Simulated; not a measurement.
# Pt4Sb4Hg4, r2SCAN: a self-consistent calculation at fixed positions

Program: an electronic-structure code (development build), plane waves with its own PAW datasets. The cell is a known structure type with other elements put in, at an estimated volume. It was generated, and needn't be a real material.

## Input

Lengths are in Å, energies in eV and positions fractional. Keys for the starting density, mixing and convergence are left out.

```yaml
crystal:
  lattice:
    - [7.005328, 0.0, 0.0]
    - [0.0, 7.005328, 0.0]
    - [0.0, 0.0, 7.005328]
  atoms:
    - { symbol: Pt, position: [0.0, 0.0, 0.0] }
    - { symbol: Pt, position: [0.5, 0.0, 0.5] }
    - { symbol: Pt, position: [0.5, 0.5, 0.0] }
    - { symbol: Pt, position: [0.0, 0.5, 0.5] }
    - { symbol: Sb, position: [0.374, 0.374, 0.374] }
    - { symbol: Sb, position: [0.126, 0.626, 0.874] }
    - { symbol: Sb, position: [0.874, 0.126, 0.626] }
    - { symbol: Sb, position: [0.626, 0.874, 0.126] }
    - { symbol: Hg, position: [0.62, 0.62, 0.62] }
    - { symbol: Hg, position: [0.88, 0.38, 0.12] }
    - { symbol: Hg, position: [0.12, 0.88, 0.38] }
    - { symbol: Hg, position: [0.38, 0.12, 0.88] }
kpoints:
  mp_grid: { grid: [3, 3, 3], shift: [0.0, 0.0, 0.0] }
magnetization:
  spin_polarized: false
scf:
  occupations: { method: fermi_dirac }
  lower_state_search: "off"
hamiltonian:
  pseudopotentials: { kind: paw }
  xc: r2scan
basis:
  ecutwfc: 500
```

## Result

- Free energy: -131452.9482 eV per cell, -10954.4124 eV per atom (its zero depends on the PAW datasets)
- Energy extrapolated to zero smearing: -131452.8216 eV per cell
- Valence electrons: 212
- k-points at the start of the run: 4
- Spin: not polarised

Electrons near each atom are the smooth valence density's integral over a sphere (radii in Å: Pt 1.40, Sb 1.40, Hg 1.40). The spheres may overlap, only waves up to 11 Å⁻¹ are summed, and the values aren't ionic charges.

| Atom | Electrons |
|---|---|
| Pt 1 | 16.79 |
| Pt 2 | 16.79 |
| Pt 3 | 16.79 |
| Pt 4 | 16.79 |
| Sb 5 | 12.86 |
| Sb 6 | 12.86 |
| Sb 7 | 12.86 |
| Sb 8 | 12.86 |
| Hg 9 | 18.51 |
| Hg 10 | 18.51 |
| Hg 11 | 18.51 |
| Hg 12 | 18.51 |

Long-wave Fourier components of the smooth valence density, as its integral over the cell times exp(-iG·r), in electrons:

| h k l | d, Å | Re | Im |
|---|---|---|---|
| 0 1 1 | 4.954 | 0.00 | -9.22 |
| 0 1 -1 | 4.954 | 0.00 | -9.22 |
| 1 0 1 | 4.954 | 0.00 | -9.22 |
| 1 0 -1 | 4.954 | 0.00 | 9.22 |
| 1 1 0 | 4.954 | 0.00 | -9.22 |
| 1 -1 0 | 4.954 | 0.00 | -9.22 |
| 1 1 1 | 4.045 | 15.5 | -3.93 |
| 1 1 -1 | 4.045 | 15.5 | 3.93 |
| 1 -1 1 | 4.045 | 15.5 | 3.93 |
| 1 -1 -1 | 4.045 | 15.5 | -3.93 |
| 0 0 2 | 3.503 | 52.5 | 0.00 |
| 0 2 0 | 3.503 | 52.5 | 0.00 |
| 2 0 0 | 3.503 | 52.5 | 0.00 |
| 0 1 2 | 3.133 | 0.00 | 12.2 |

This state isn't known to be the ground state.
